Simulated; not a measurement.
# Ca2Pt2O6, PBE: a self-consistent calculation at fixed positions

Program: an electronic-structure code (development build), plane waves with its own PAW datasets. The cell is a known structure type with other elements put in, then strained and with its atoms displaced. It was generated, and needn't be a real material.

## Input

Lengths are in Å, energies in eV and positions fractional. Keys for the starting density, mixing and convergence are left out.

```yaml
crystal:
  lattice:
    - [3.097787, 0.034415, 0.092531]
    - [1.494953, -5.287036, 0.04149]
    - [-0.214681, -0.007069, -7.045296]
  atoms:
    - { symbol: Ca, position: [0.748052, 0.520158, 0.755253] }
    - { symbol: Ca, position: [0.251383, 0.486862, 0.252814] }
    - { symbol: Pt, position: [0.940755, 0.005007, 0.997659] }
    - { symbol: Pt, position: [0.031377, 0.001214, 0.478334] }
    - { symbol: O, position: [0.056016, 0.858589, 0.738199] }
    - { symbol: O, position: [0.95896, 0.124719, 0.2305] }
    - { symbol: O, position: [0.386029, 0.277518, 0.548976] }
    - { symbol: O, position: [0.578455, 0.739619, 0.031719] }
    - { symbol: O, position: [0.634599, 0.732599, 0.441996] }
    - { symbol: O, position: [0.338859, 0.260578, 0.923612] }
kpoints:
  mp_grid: { grid: [6, 4, 3], shift: [0.0, 0.0, 0.5] }
magnetization:
  spin_polarized: false
scf:
  occupations: { method: fermi_dirac }
  lower_state_search: "off"
hamiltonian:
  pseudopotentials: { kind: paw }
  xc: pbe
basis:
  ecutwfc: 420
```

## Result

- Free energy: -32082.7737 eV per cell, -3208.2774 eV per atom (its zero depends on the PAW datasets)
- Energy extrapolated to zero smearing: -32082.7257 eV per cell
- Valence electrons: 92
- k-points at the start of the run: 38
- Spin: not polarised

Electrons near each atom are the smooth valence density's integral over a sphere (radii in Å: Ca 1.40, Pt 1.40, O 0.95). The spheres may overlap, only waves up to 11 Å⁻¹ are summed, and the values aren't ionic charges.

| Atom | Electrons |
|---|---|
| Ca 1 | 8.69 |
| Ca 2 | 8.59 |
| Pt 3 | 17.66 |
| Pt 4 | 17.35 |
| O 5 | 5.74 |
| O 6 | 5.99 |
| O 7 | 5.59 |
| O 8 | 5.63 |
| O 9 | 5.62 |
| O 10 | 5.63 |

Long-wave Fourier components of the smooth valence density, as the integral over the cell of the density times exp(-iG·r), in electrons:

| h k l | d, Å | Re | Im |
|---|---|---|---|
| 0 0 1 | 7.036 | 0.41 | -0.63 |
| 0 1 0 | 5.303 | 19.2 | 0.23 |
| 0 1 1 | 4.237 | -1.45 | -2.63 |
| 0 1 -1 | 4.233 | 3.35 | 1.65 |
| 0 0 2 | 3.518 | 16.2 | 4.87 |
| 1 0 0 | 2.986 | 16.0 | 0.13 |
| 1 1 0 | 2.953 | 16.0 | 0.49 |
| 0 1 2 | 2.933 | 23.8 | 1.56 |
| 0 1 -2 | 2.930 | 24.5 | -1.18 |
| 1 0 -1 | 2.809 | 4.20 | 6.15 |
| 1 1 -1 | 2.780 | -1.95 | 4.82 |
| 1 0 1 | 2.693 | -4.34 | 2.81 |
| 1 1 1 | 2.669 | 1.54 | 0.15 |
| 0 2 0 | 2.652 | 11.9 | -0.76 |

This state isn't known to be the ground state.
